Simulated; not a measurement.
# Co4C4O12, r2SCAN +U: a self-consistent calculation at fixed positions

Program: an electronic-structure code (development build), plane waves with its own PAW datasets. The cell is a crystal's, with a point defect. It was generated, and needn't be a real material.

## Input

Lengths are in Å, energies in eV and positions fractional. Keys for the starting density, mixing and convergence are left out.

```yaml
crystal:
  lattice:
    - [4.430948, 2.798266, -4.562676]
    - [-2.168546, 4.084422, -0.017107]
    - [2.337702, 1.438005, 4.697892]
  atoms:
    - { symbol: Co, position: [0.007121, 0.014908, 0.013857], spin: 3.0 }
    - { symbol: Co, position: [0.494165, 0.489802, 0.482125], spin: -3.0 }
    - { symbol: Co, position: [0.999479, 0.50381, 0.488502], spin: 3.0 }
    - { symbol: Co, position: [0.506883, 0.997061, 0.993186], spin: -3.0 }
    - { symbol: C, position: [0.250081, 0.493454, 0.98922] }
    - { symbol: C, position: [0.746945, 0.985377, 0.502587] }
    - { symbol: C, position: [0.248057, 0.012004, 0.506924] }
    - { symbol: O, position: [0.752089, 0.490586, 0.992427] }
    - { symbol: C, position: [0.109235, 0.369177, 0.873101] }
    - { symbol: O, position: [0.609326, 0.843251, 0.374037] }
    - { symbol: O, position: [0.390809, 0.371113, 0.141905] }
    - { symbol: O, position: [0.893302, 0.858526, 0.635921] }
    - { symbol: O, position: [0.238463, 0.777339, 0.99588] }
    - { symbol: O, position: [0.750942, 0.250384, 0.503863] }
    - { symbol: O, position: [0.385631, 0.133508, 0.6503] }
    - { symbol: O, position: [0.885357, 0.644405, 0.126595] }
    - { symbol: O, position: [0.112495, 0.143403, 0.353969] }
    - { symbol: O, position: [0.614247, 0.611146, 0.84812] }
    - { symbol: O, position: [0.253128, 0.728244, 0.501974] }
    - { symbol: O, position: [0.755813, 0.209348, 0.001249] }
kpoints:
  mp_grid: { grid: [3, 4, 4], shift: [0.0, 0.0, 0.5] }
magnetization:
  spin_polarized: true
scf:
  occupations: { method: gaussian, width: 0.2298 }
hamiltonian:
  pseudopotentials: { kind: paw }
  xc: r2scan
  hubbard:
    projectors: all-electron-ortho-atomic
    sites: [{ species: Co, l: d, u_eff: 3.42 }]
basis:
  ecutwfc: 500
```

## Result

- Free energy: -28331.2858 eV per cell, -1416.5643 eV per atom (its zero depends on the PAW datasets)
- Energy extrapolated to zero smearing: -28331.2846 eV per cell
- Valence electrons: 156
- k-points at the start of the run: 24
- Spin: collinear
- Total spin moment of the cell: about 0.0 μB

Electrons near each atom are the smooth valence density's integral over a sphere (radii in Å: Co 1.39, C 1.06, O 0.95). The spheres may overlap, only waves up to 11 Å⁻¹ are summed, and the values aren't ionic charges. The spin moments are the program's own, from other spheres that don't overlap.

| Atom | Electrons | Spin moment, μB |
|---|---|---|
| Co 1 | 17.03 | 2.42 |
| Co 2 | 16.77 | -2.56 |
| Co 3 | 16.58 | 2.53 |
| Co 4 | 16.44 | -2.56 |
| C 5 | 6.01 | 0.03 |
| C 6 | 6.38 | 0.00 |
| C 7 | 6.03 | 0.00 |
| O 8 | 6.75 | 0.00 |
| C 9 | 4.33 | 0.02 |
| O 10 | 6.03 | -0.03 |
| O 11 | 6.10 | -0.03 |
| O 12 | 6.12 | 0.03 |
| O 13 | 6.01 | 0.01 |
| O 14 | 6.14 | -0.01 |
| O 15 | 6.06 | -0.02 |
| O 16 | 5.95 | 0.06 |
| O 17 | 6.13 | 0.03 |
| O 18 | 6.25 | -0.04 |
| O 19 | 6.03 | 0.00 |
| O 20 | 6.05 | 0.02 |

Long-wave Fourier components of the smooth valence density, as the integral over the cell of the density times exp(-iG·r), in electrons:

| h k l | d, Å | Re | Im |
|---|---|---|---|
| 1 0 0 | 6.812 | -0.87 | 2.69 |
| 0 0 1 | 5.341 | 0.86 | -3.38 |
| 1 0 -1 | 4.651 | 1.82 | 5.49 |
| 0 1 0 | 4.613 | -0.76 | -0.20 |
| 1 1 0 | 3.941 | 2.79 | -1.04 |
| 1 0 1 | 3.864 | -1.19 | 0.25 |
| 1 -1 0 | 3.708 | 0.90 | -2.90 |
| 0 1 1 | 3.563 | 27.7 | 1.77 |
| 0 1 -1 | 3.423 | 30.3 | -3.38 |
| 2 0 0 | 3.406 | 28.5 | 0.56 |
| 1 1 -1 | 3.291 | 2.12 | -3.29 |
| 1 -1 -1 | 3.260 | -3.63 | 0.61 |
| 2 0 -1 | 3.154 | -0.60 | 2.12 |
| 1 1 1 | 3.064 | 1.55 | -4.35 |

This state isn't known to be the ground state.
